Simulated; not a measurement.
# Se2Nd2, PBE +U: a self-consistent calculation at fixed positions

Program: an electronic-structure code (development build), plane waves with its own PAW datasets. The cell matches entry 1537356 of the Crystallography Open Database, at 1.035 times its volume per atom.

## Input

Lengths are in Å, energies in eV and positions fractional. Keys for the starting density, mixing and convergence are left out.

```yaml
crystal:
  lattice:
    - [2.97378694, 5.94757388, 2.97378694]
    - [2.97378694, 0.0, 2.97378694]
    - [-2.97378694, 0.0, 2.97378694]
  atoms:
    - { symbol: Se, position: [0.0, 0.5, 0.5] }
    - { symbol: Se, position: [0.5, 0.5, 0.0] }
    - { symbol: Nd, position: [0.0, 0.0, 0.0], spin: 3.0 }
    - { symbol: Nd, position: [0.5, 0.0, 0.5], spin: -3.0 }
kpoints:
  mp_grid: { grid: [3, 5, 4], shift: [0.0, 0.0, 0.0] }
magnetization:
  spin_polarized: true
scf:
  occupations: { method: fermi_dirac, width: 0.0117 }
hamiltonian:
  pseudopotentials: { kind: paw }
  xc: pbe
  hubbard:
    projectors: all-electron-ortho-atomic
    sites: [{ species: Nd, l: f, u_eff: 7.43 }]
basis:
  ecutwfc: 420
```

## Result

- Free energy: -25605.9814 eV per cell, -6401.4953 eV per atom (its zero depends on the PAW datasets)
- Energy extrapolated to zero smearing: -25605.9810 eV per cell
- Valence electrons: 60
- k-points at the start of the run: 24
- Spin: collinear
- Total spin moment of the cell: about 0.0 μB

Electrons near each atom are the smooth valence density's integral over a sphere (radii in Å: Se 1.40, Nd 1.40). The spheres may overlap, only waves up to 11 Å⁻¹ are summed, and the values aren't ionic charges. The spin moments are the program's own, from other spheres that don't overlap.

| Atom | Electrons | Spin moment, μB |
|---|---|---|
| Se 1 | 15.25 | -0.01 |
| Se 2 | 15.25 | 0.01 |
| Nd 3 | 11.47 | 3.04 |
| Nd 4 | 11.47 | -3.04 |

Long-wave Fourier components of the smooth valence density, as its integral over the cell times exp(-iG·r), in electrons:

| h k l | d, Å | Re | Im |
|---|---|---|---|
| 1 0 1 | 3.434 | -8.55 | 0.00 |
| 0 1 0 | 3.434 | -8.55 | 0.00 |
| 1 0 -1 | 3.434 | -8.55 | 0.00 |
| 2 1 0 | 3.434 | -8.57 | 0.00 |
| 1 1 1 | 2.974 | 34.5 | 0.00 |
| 2 0 0 | 2.974 | 34.5 | 0.00 |
| 1 1 -1 | 2.974 | 34.5 | 0.00 |
| 0 0 2 | 2.103 | 23.4 | 0.00 |
| 1 -1 1 | 2.103 | 23.4 | 0.00 |
| 1 -1 -1 | 2.103 | 23.4 | 0.00 |
| 3 1 1 | 2.103 | 23.4 | 0.00 |
| 3 1 -1 | 2.103 | 23.4 | 0.00 |
| 2 2 0 | 2.103 | 23.4 | 0.00 |
| 0 1 2 | 1.793 | -9.21 | 0.00 |

This state isn't known to be the ground state. An open f shell has many self-consistent states, and a run often ends in a higher one.
